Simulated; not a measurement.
# Al4C3, PBE: a self-consistent calculation at fixed positions

Program: an electronic-structure code (development build), plane waves with its own PAW datasets. The cell matches entry 2310414 of the Crystallography Open Database, at 0.995 times its volume per atom.

## Input

Lengths are in Å, energies in eV and positions fractional. Keys for the starting density, mixing and convergence are left out.

```yaml
crystal:
  lattice:
    - [0.0, -1.695087, 2.860232]
    - [0.649769, -1.565597, -2.860232]
    - [8.506235, 0.0, 0.0]
  atoms:
    - { symbol: Al, position: [0.295, 0.59, 0.115] }
    - { symbol: C, position: [0.219, 0.438, 0.343] }
    - { symbol: Al, position: [0.871, 0.742, 0.387] }
    - { symbol: Al, position: [0.704, 0.408, 0.888] }
    - { symbol: C, position: [0.783, 0.566, 0.651] }
    - { symbol: C, position: [0.0, 0.0, 0.0] }
    - { symbol: Al, position: [0.131, 0.262, 0.607] }
kpoints:
  mp_grid: { grid: [6, 6, 2], shift: [0.0, 0.0, 0.5] }
magnetization:
  spin_polarized: false
scf:
  occupations: { method: fermi_dirac }
  lower_state_search: "off"
hamiltonian:
  pseudopotentials: { kind: paw }
  xc: pbe
basis:
  ecutwfc: 420
```

## Result

- Free energy: -2903.3441 eV per cell, -414.7634 eV per atom (its zero depends on the PAW datasets)
- Energy extrapolated to zero smearing: -2903.3434 eV per cell
- Valence electrons: 24
- k-points at the start of the run: 21
- Spin: not polarised

Electrons near each atom are the smooth valence density's integral over a sphere (radii in Å: Al 1.40, C 1.06). The spheres may overlap, only waves up to 11 Å⁻¹ are summed, and the values aren't ionic charges.

| Atom | Electrons |
|---|---|
| Al 1 | 2.80 |
| C 2 | 4.16 |
| Al 3 | 3.10 |
| Al 4 | 2.71 |
| C 5 | 4.12 |
| C 6 | 3.93 |
| Al 7 | 3.09 |

Long-wave Fourier components of the smooth valence density, as its integral over the cell times exp(-iG·r), in electrons:

| h k l | d, Å | Re | Im |
|---|---|---|---|
| 0 0 1 | 8.287 | -0.70 | -0.18 |
| 0 0 2 | 4.143 | 1.55 | -0.09 |
| 0 1 1 | 2.860 | 3.72 | 0.02 |
| 1 0 0 | 2.860 | 3.72 | -0.02 |
| 1 -1 0 | 2.860 | 3.72 | 0.02 |
| 1 0 1 | 2.805 | -2.73 | -0.05 |
| 0 1 0 | 2.805 | -2.73 | 0.05 |
| 1 -1 -1 | 2.805 | -2.73 | 0.05 |
| 0 0 3 | 2.762 | 6.92 | 0.31 |
| 0 1 2 | 2.613 | 4.87 | 0.05 |
| 1 0 -1 | 2.613 | 4.87 | -0.05 |
| 1 -1 1 | 2.613 | 4.87 | 0.05 |
| 0 1 -1 | 2.492 | 4.86 | -0.12 |
| 1 0 2 | 2.492 | 4.86 | 0.12 |

This state isn't known to be the ground state.
